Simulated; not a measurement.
# Fe3Sn3Ag6S12, r2SCAN +U: a self-consistent calculation at fixed positions

Program: an electronic-structure code (development build), plane waves with its own PAW datasets. The cell is a slab in vacuum. It was generated, and needn't be a real material.

## Input

Lengths are in Å, energies in eV and positions fractional. Keys for the starting density, mixing and convergence are left out.

```yaml
crystal:
  lattice:
    - [6.71194, 0.0, 0.0]
    - [2.512095, -5.139566, 0.0]
    - [0.0, 0.0, 31.81886515]
  atoms:
    - { symbol: Fe, position: [0.289768, 0.835139, 0.36641239] }
    - { symbol: Fe, position: [0.705812, 0.622982, 0.52786357] }
    - { symbol: Fe, position: [0.099682, 0.446433, 0.69505784] }
    - { symbol: Sn, position: [0.075447, 0.475338, 0.27999676] }
    - { symbol: Sn, position: [0.495148, 0.241961, 0.4512363] }
    - { symbol: Sn, position: [0.88567, 0.06337, 0.60978371] }
    - { symbol: Ag, position: [0.886686, 0.575246, 0.40901081] }
    - { symbol: Ag, position: [0.309113, 0.361528, 0.57247665] }
    - { symbol: Ag, position: [0.699621, 0.159113, 0.73286288] }
    - { symbol: Ag, position: [0.686982, 0.146173, 0.32597191] }
    - { symbol: Ag, position: [0.064504, 0.980947, 0.49081801] }
    - { symbol: Ag, position: [0.530234, 0.719396, 0.65450215] }
    - { symbol: S, position: [0.776144, 0.347893, 0.26713712] }
    - { symbol: S, position: [0.184123, 0.168099, 0.42718151] }
    - { symbol: S, position: [0.601679, 0.943738, 0.58957938] }
    - { symbol: S, position: [0.399748, 0.024466, 0.30081504] }
    - { symbol: S, position: [0.800249, 0.849022, 0.47007174] }
    - { symbol: S, position: [0.18184, 0.6548, 0.63381955] }
    - { symbol: S, position: [0.991463, 0.758917, 0.34678943] }
    - { symbol: S, position: [0.417647, 0.550801, 0.51043112] }
    - { symbol: S, position: [0.789279, 0.360428, 0.67428428] }
    - { symbol: S, position: [0.573552, 0.493514, 0.37502364] }
    - { symbol: S, position: [0.021658, 0.241279, 0.54393167] }
    - { symbol: S, position: [0.417176, 0.066641, 0.70777802] }
kpoints:
  mp_grid: { grid: [3, 4, 1], shift: [0.5, 0.0, 0.0] }
magnetization:
  spin_polarized: false
scf:
  occupations: { method: fermi_dirac }
  lower_state_search: "off"
hamiltonian:
  pseudopotentials: { kind: paw }
  xc: r2scan
  hubbard:
    projectors: all-electron-ortho-atomic
    sites: [{ species: Fe, l: d, u_eff: 4.93 }]
efield:
  axis: 3
  dipole_correction: true
basis:
  ecutwfc: 500
```

## Result

- Free energy: -88055.0209 eV per cell, -3668.9592 eV per atom (its zero depends on the PAW datasets)
- Energy extrapolated to zero smearing: -88054.9086 eV per cell
- Valence electrons: 276
- k-points at the start of the run: 7
- Spin: not polarised

Electrons near each atom are the smooth valence density's integral over a sphere (radii in Å: Fe 1.40, Sn 1.40, Ag 1.40, S 1.32). The spheres may overlap, only waves up to 11 Å⁻¹ are summed, and the values aren't ionic charges.

| Atom | Electrons |
|---|---|
| Fe 1 | 15.50 |
| Fe 2 | 15.32 |
| Fe 3 | 15.09 |
| Sn 4 | 12.08 |
| Sn 5 | 12.22 |
| Sn 6 | 12.21 |
| Ag 7 | 18.20 |
| Ag 8 | 18.19 |
| Ag 9 | 18.07 |
| Ag 10 | 18.26 |
| Ag 11 | 18.37 |
| Ag 12 | 18.35 |
| S 13 | 5.19 |
| S 14 | 5.42 |
| S 15 | 5.45 |
| S 16 | 5.20 |
| S 17 | 5.56 |
| S 18 | 5.39 |
| S 19 | 5.45 |
| S 20 | 5.46 |
| S 21 | 5.63 |
| S 22 | 5.47 |
| S 23 | 5.53 |
| S 24 | 5.41 |

Eigenvalues of the Hubbard occupation matrices (for one spin):

- Fe 1 3d: 0.11 0.23 0.97 0.97 0.99
- Fe 2 3d: 0.11 0.17 0.98 0.99 0.99
- Fe 3 3d: 0.13 0.14 0.99 0.99 0.99

Long-wave Fourier components of the smooth valence density, as its integral over the cell times exp(-iG·r), in electrons:

| h k l | d, Å | Re | Im |
|---|---|---|---|
| 0 0 1 | 31.819 | -178 | 7.75 |
| 0 0 2 | 15.909 | 4.65 | -1.93 |
| 0 0 3 | 10.606 | 56.0 | -6.82 |
| 0 0 4 | 7.955 | -0.82 | 1.94 |
| 0 0 5 | 6.364 | -38.3 | 10.4 |
| 1 0 0 | 6.030 | 1.69 | 19.1 |
| 1 0 1 | 5.925 | -6.98 | -18.7 |
| 1 0 -1 | 5.925 | 1.45 | 8.61 |
| 1 0 2 | 5.639 | 1.78 | -3.64 |
| 1 0 -2 | 5.639 | 11.2 | -22.0 |
| 0 0 6 | 5.303 | 11.5 | -11.7 |
| 1 0 3 | 5.242 | -0.05 | 4.74 |
| 1 0 -3 | 5.242 | -23.2 | 6.17 |
| 1 1 0 | 5.197 | -2.50 | 10.9 |

This state isn't known to be the ground state.
